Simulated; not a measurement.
# Eu2Pd6B2, PBE: a self-consistent calculation at fixed positions

Program: an electronic-structure code (development build), plane waves with its own PAW datasets. The cell is disordered. It was generated, and needn't be a real material.

## Input

Lengths are in Å, energies in eV and positions fractional. Keys for the starting density, mixing and convergence are left out.

```yaml
crystal:
  lattice:
    - [5.108785, -0.869941, -0.295316]
    - [-0.818154, 5.004686, 0.861178]
    - [-1.11567, 0.17232, 6.164977]
  atoms:
    - { symbol: Eu, position: [0.005505, 0.285788, 0.583893] }
    - { symbol: Eu, position: [0.674605, 0.40928, 0.129007] }
    - { symbol: Pd, position: [0.536727, 0.264053, 0.72148] }
    - { symbol: Pd, position: [0.623874, 0.676523, 0.443709] }
    - { symbol: Pd, position: [0.591394, 0.808652, 0.776939] }
    - { symbol: Pd, position: [0.400923, 0.854159, 0.08155] }
    - { symbol: Pd, position: [0.106326, 0.785845, 0.705004] }
    - { symbol: Pd, position: [0.035403, 0.908396, 0.280392] }
    - { symbol: B, position: [0.349451, 0.262539, 0.386642] }
    - { symbol: B, position: [0.040641, 0.981144, 0.939445] }
kpoints:
  mp_grid: { grid: [4, 4, 3], shift: [0.0, 0.0, 0.5] }
magnetization:
  spin_polarized: false
scf:
  occupations: { method: fermi_dirac }
  lower_state_search: "off"
hamiltonian:
  pseudopotentials: { kind: paw }
  xc: pbe
basis:
  ecutwfc: 420
```

## Result

- Free energy: -59666.3627 eV per cell, -5966.6363 eV per atom (its zero depends on the PAW datasets)
- Energy extrapolated to zero smearing: -59665.5950 eV per cell
- Valence electrons: 148
- k-points at the start of the run: 26
- Spin: not polarised

Electrons near each atom are the smooth valence density's integral over a sphere (radii in Å: Eu 1.40, Pd 1.40, B 1.15). The spheres may overlap, only waves up to 11 Å⁻¹ are summed, and the values aren't ionic charges.

| Atom | Electrons |
|---|---|
| Eu 1 | 15.17 |
| Eu 2 | 15.06 |
| Pd 3 | 17.86 |
| Pd 4 | 17.93 |
| Pd 5 | 17.91 |
| Pd 6 | 17.74 |
| Pd 7 | 17.82 |
| Pd 8 | 17.72 |
| B 9 | 2.88 |
| B 10 | 2.94 |

Long-wave Fourier components of the smooth valence density, as its integral over the cell times exp(-iG·r), in electrons:

| h k l | d, Å | Re | Im |
|---|---|---|---|
| 0 0 1 | 6.017 | -10.8 | 13.9 |
| 1 0 0 | 4.824 | -15.7 | 9.67 |
| 0 1 0 | 4.798 | 10.5 | 25.3 |
| 1 0 -1 | 4.139 | -18.7 | 3.15 |
| 0 1 1 | 4.072 | 13.5 | 4.78 |
| 1 -1 0 | 4.045 | 4.63 | -16.1 |
| 1 -1 -1 | 3.899 | -12.7 | 4.42 |
| 0 1 -1 | 3.497 | 3.32 | 4.32 |
| 1 0 1 | 3.475 | -15.0 | -11.0 |
| 0 0 2 | 3.009 | -22.2 | -20.2 |
| 1 1 0 | 2.992 | 16.3 | -20.6 |
| 1 -1 1 | 2.992 | -25.2 | -17.6 |
| 1 -1 -2 | 2.821 | 8.51 | -2.01 |
| 1 0 -2 | 2.784 | 1.76 | 2.63 |

This state isn't known to be the ground state.
